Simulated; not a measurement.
# Hg4Br4S4Cu4, a composed functional +U: a self-consistent calculation at fixed positions

Program: an electronic-structure code (development build), plane waves with its own PAW datasets. The cell matches entry 1535021 of the Crystallography Open Database, at 0.987 times its volume per atom.

## Input

Lengths are in Å, energies in eV and positions fractional. Keys for the starting density, mixing and convergence are left out.

```yaml
crystal:
  lattice:
    - [9.965351, 0.0, 0.0]
    - [0.0, 9.143767, 0.0]
    - [0.0, 0.0, 4.119972]
  atoms:
    - { symbol: Hg, position: [0.25, 0.22347, 0.5] }
    - { symbol: Hg, position: [0.75, 0.77653, 0.5] }
    - { symbol: Br, position: [0.25, 0.9779, 0.0] }
    - { symbol: Br, position: [0.75, 0.0221, 0.0] }
    - { symbol: Hg, position: [0.5, 0.5, 0.5] }
    - { symbol: Hg, position: [0.0, 0.5, 0.5] }
    - { symbol: S, position: [0.4852, 0.2428, 0.5] }
    - { symbol: S, position: [0.5148, 0.7572, 0.5] }
    - { symbol: S, position: [0.9852, 0.7572, 0.5] }
    - { symbol: S, position: [0.0148, 0.2428, 0.5] }
    - { symbol: Br, position: [0.25, 0.5371, 0.0] }
    - { symbol: Br, position: [0.75, 0.4629, 0.0] }
    - { symbol: Cu, position: [0.5758, 0.2064, 0.0] }
    - { symbol: Cu, position: [0.4242, 0.7936, 0.0] }
    - { symbol: Cu, position: [0.0758, 0.7936, 0.0] }
    - { symbol: Cu, position: [0.9242, 0.2064, 0.0] }
kpoints:
  mp_grid: { grid: [2, 2, 5], shift: [0.0, 0.5, 0.0] }
magnetization:
  spin_polarized: false
scf:
  occupations: { method: fermi_dirac }
  lower_state_search: "off"
hamiltonian:
  pseudopotentials: { kind: paw }
  xc:
    exchange: { pbe: { weight: 1.0, kappa: 0.981, mu: 0.2199 } }
    correlation: pbe
  hubbard: { projectors: atomic, sites: [{ species: Cu, l: d, u_eff: 1.73 }] }
basis:
  ecutwfc: 420
```

## Result

- Free energy: -96545.7243 eV per cell, -6034.1078 eV per atom (its zero depends on the PAW datasets)
- Energy extrapolated to zero smearing: -96545.7241 eV per cell
- Valence electrons: 208
- k-points at the start of the run: 6
- Spin: not polarised

Electrons near each atom are the smooth valence density's integral over a sphere (radii in Å: Hg 1.40, Br 1.40, S 1.32, Cu 1.40). The spheres may overlap, only waves up to 11 Å⁻¹ are summed, and the values aren't ionic charges.

| Atom | Electrons |
|---|---|
| Hg 1 | 18.67 |
| Hg 2 | 18.67 |
| Br 3 | 6.16 |
| Br 4 | 6.16 |
| Hg 5 | 18.66 |
| Hg 6 | 18.66 |
| S 7 | 5.53 |
| S 8 | 5.53 |
| S 9 | 5.53 |
| S 10 | 5.53 |
| Br 11 | 6.04 |
| Br 12 | 6.04 |
| Cu 13 | 18.56 |
| Cu 14 | 18.56 |
| Cu 15 | 18.56 |
| Cu 16 | 18.56 |

Eigenvalues of the Hubbard occupation matrices (for one spin):

- Cu 13 3d: 0.98 0.99 0.99 0.99 1.00
- Cu 14 3d: 0.98 0.99 0.99 0.99 1.00
- Cu 15 3d: 0.98 0.99 0.99 0.99 1.00
- Cu 16 3d: 0.98 0.99 0.99 0.99 1.00

Long-wave Fourier components of the smooth valence density, as the integral over the cell of the density times exp(-iG·r), in electrons:

| h k l | d, Å | Re | Im |
|---|---|---|---|
| 0 1 0 | 9.144 | -10.4 | 0.00 |
| 1 1 0 | 6.737 | -1.34 | 0.00 |
| 1 -1 0 | 6.737 | 1.34 | 0.00 |
| 2 0 0 | 4.983 | 36.5 | 0.00 |
| 0 2 0 | 4.572 | -54.1 | 0.00 |
| 2 1 0 | 4.375 | -25.5 | 0.00 |
| 2 -1 0 | 4.375 | -25.5 | 0.00 |
| 1 2 0 | 4.155 | 3.93 | 0.00 |
| 1 -2 0 | 4.155 | -3.93 | 0.00 |
| 0 0 1 | 4.120 | 6.31 | 0.00 |
| 0 1 1 | 3.756 | 40.9 | 0.00 |
| 0 1 -1 | 3.756 | 40.9 | 0.00 |
| 1 1 1 | 3.515 | 58.9 | 0.00 |
| 1 1 -1 | 3.515 | 58.9 | 0.00 |

This state isn't known to be the ground state.
